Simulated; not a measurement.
# Ga6Hf4, PBE: a self-consistent calculation at fixed positions

Program: an electronic-structure code (development build), plane waves with its own PAW datasets. The cell is strained, with displaced atoms. It was generated, and needn't be a real material.

## Input

Lengths are in Å, energies in eV and positions fractional. Keys for the starting density, mixing and convergence are left out.

```yaml
crystal:
  lattice:
    - [-4.733761, 0.00737, 2.768031]
    - [4.735836, -0.0064, 2.771597]
    - [-0.008943, 6.877552, 2.771022]
  atoms:
    - { symbol: Ga, position: [0.611234, 0.625786, 0.010306] }
    - { symbol: Ga, position: [0.342185, 0.860456, 0.510383] }
    - { symbol: Hf, position: [0.786235, 0.14271, 0.103351] }
    - { symbol: Hf, position: [0.238828, 0.877992, 0.881834] }
    - { symbol: Hf, position: [0.900841, 0.031547, 0.596153] }
    - { symbol: Hf, position: [0.619479, 0.483355, 0.390713] }
    - { symbol: Ga, position: [0.198808, 0.581557, 0.233857] }
    - { symbol: Ga, position: [0.820411, 0.454388, 0.761443] }
    - { symbol: Ga, position: [0.308603, 0.444695, 0.748743] }
    - { symbol: Ga, position: [0.179433, 0.070136, 0.259942] }
kpoints:
  mp_grid: { grid: [4, 4, 3], shift: [0.0, 0.0, 0.0] }
magnetization:
  spin_polarized: false
scf:
  occupations: { method: fermi_dirac, width: 0.0213 }
  lower_state_search: "off"
hamiltonian:
  pseudopotentials: { kind: paw }
  xc: pbe
basis:
  ecutwfc: 420
```

## Result

- Free energy: -85587.4681 eV per cell, -8558.7468 eV per atom (its zero depends on the PAW datasets)
- Energy extrapolated to zero smearing: -85587.4612 eV per cell
- Valence electrons: 182
- k-points at the start of the run: 26
- Spin: not polarised

Electrons near each atom are the smooth valence density's integral over a sphere (radii in Å: Ga 1.40, Hf 1.40). The spheres may overlap, only waves up to 11 Å⁻¹ are summed, and the values aren't ionic charges.

| Atom | Electrons |
|---|---|
| Ga 1 | 12.30 |
| Ga 2 | 12.32 |
| Hf 3 | 23.94 |
| Hf 4 | 23.95 |
| Hf 5 | 23.94 |
| Hf 6 | 23.89 |
| Ga 7 | 12.34 |
| Ga 8 | 12.35 |
| Ga 9 | 12.30 |
| Ga 10 | 12.36 |

Long-wave Fourier components of the smooth valence density, as its integral over the cell times exp(-iG·r), in electrons:

| h k l | d, Å | Re | Im |
|---|---|---|---|
| 0 0 1 | 6.877 | -0.27 | 0.19 |
| 1 -1 0 | 4.735 | 1.93 | 0.13 |
| 0 1 0 | 4.519 | 7.45 | 1.67 |
| 1 0 1 | 4.518 | 11.3 | 6.43 |
| 0 1 1 | 4.516 | -7.41 | 10.5 |
| 1 0 0 | 4.513 | 2.66 | 3.97 |
| 1 -1 1 | 3.905 | -20.0 | -0.11 |
| 1 -1 -1 | 3.895 | -24.7 | 7.00 |
| 0 0 2 | 3.438 | -2.26 | -0.55 |
| 0 1 -1 | 3.312 | 13.4 | -3.76 |
| 1 0 2 | 3.312 | 14.8 | -2.18 |
| 0 1 2 | 3.308 | -0.32 | -16.1 |
| 1 0 -1 | 3.306 | -8.03 | -12.4 |
| 1 -1 2 | 2.786 | 53.4 | 4.26 |

This state isn't known to be the ground state.
